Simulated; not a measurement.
# Li4I2Ag2, PBE: a self-consistent calculation at fixed positions

Program: an electronic-structure code (development build), plane waves with its own PAW datasets. The cell is a known structure type with other elements put in, at an estimated volume. It was generated, and needn't be a real material.

## Input

Lengths are in Å, energies in eV and positions fractional. Keys for the starting density, mixing and convergence are left out.

```yaml
crystal:
  lattice:
    - [6.673822, 0.0, 0.0]
    - [0.0, 4.092822, 0.0]
    - [3.7e-05, 0.0, 6.900548]
  atoms:
    - { symbol: Li, position: [0.53302, 0.0, 0.74363] }
    - { symbol: Li, position: [0.99824, 0.5, 0.75634] }
    - { symbol: Li, position: [0.53302, 0.0, 0.25638] }
    - { symbol: Li, position: [0.99824, 0.5, 0.24366] }
    - { symbol: I, position: [0.17386, 0.0, 0.5] }
    - { symbol: I, position: [0.357, 0.5, 0.0] }
    - { symbol: Ag, position: [0.68091, 0.5, 0.5] }
    - { symbol: Ag, position: [0.85072, 0.0, 0.0] }
kpoints:
  mp_grid: { grid: [3, 5, 3], shift: [0.5, 0.5, 0.5] }
magnetization:
  spin_polarized: false
scf:
  occupations: { method: cold, width: 0.0741 }
  lower_state_search: "off"
hamiltonian:
  pseudopotentials: { kind: paw }
  xc: pbe
basis:
  ecutwfc: 420
```

## Result

- Free energy: -31029.4701 eV per cell, -3878.6838 eV per atom (its zero depends on the PAW datasets)
- Energy extrapolated to zero smearing: -31029.4701 eV per cell
- Valence electrons: 84
- k-points at the start of the run: 15
- Spin: not polarised

Electrons near each atom are the smooth valence density's integral over a sphere (radii in Å: Li 1.40, I 1.40, Ag 1.40). The spheres may overlap, only waves up to 11 Å⁻¹ are summed, and the values aren't ionic charges.

| Atom | Electrons |
|---|---|
| Li 1 | 2.55 |
| Li 2 | 2.55 |
| Li 3 | 2.55 |
| Li 4 | 2.55 |
| I 5 | 15.13 |
| I 6 | 15.13 |
| Ag 7 | 18.00 |
| Ag 8 | 18.00 |

Long-wave Fourier components of the smooth valence density, as its integral over the cell times exp(-iG·r), in electrons:

| h k l | d, Å | Re | Im |
|---|---|---|---|
| 1 0 0 | 6.674 | 0.63 | 5.74 |
| 1 0 1 | 4.797 | 1.87 | -0.22 |
| 1 0 -1 | 4.797 | 1.87 | -0.22 |
| 0 1 1 | 3.520 | 4.77 | 0.00 |
| 0 1 -1 | 3.520 | 4.77 | 0.00 |
| 1 1 0 | 3.489 | 18.7 | -1.85 |
| 1 -1 0 | 3.489 | 18.7 | -1.85 |
| 0 0 2 | 3.450 | 42.7 | 0.00 |
| 2 0 0 | 3.337 | -14.5 | 2.89 |
| 1 1 1 | 3.114 | 3.91 | 39.7 |
| 1 -1 1 | 3.114 | 3.91 | 39.7 |
| 1 1 -1 | 3.114 | 3.91 | 39.7 |
| 1 -1 -1 | 3.114 | 3.91 | 39.7 |
| 1 0 2 | 3.065 | 0.44 | 3.99 |

This state isn't known to be the ground state.
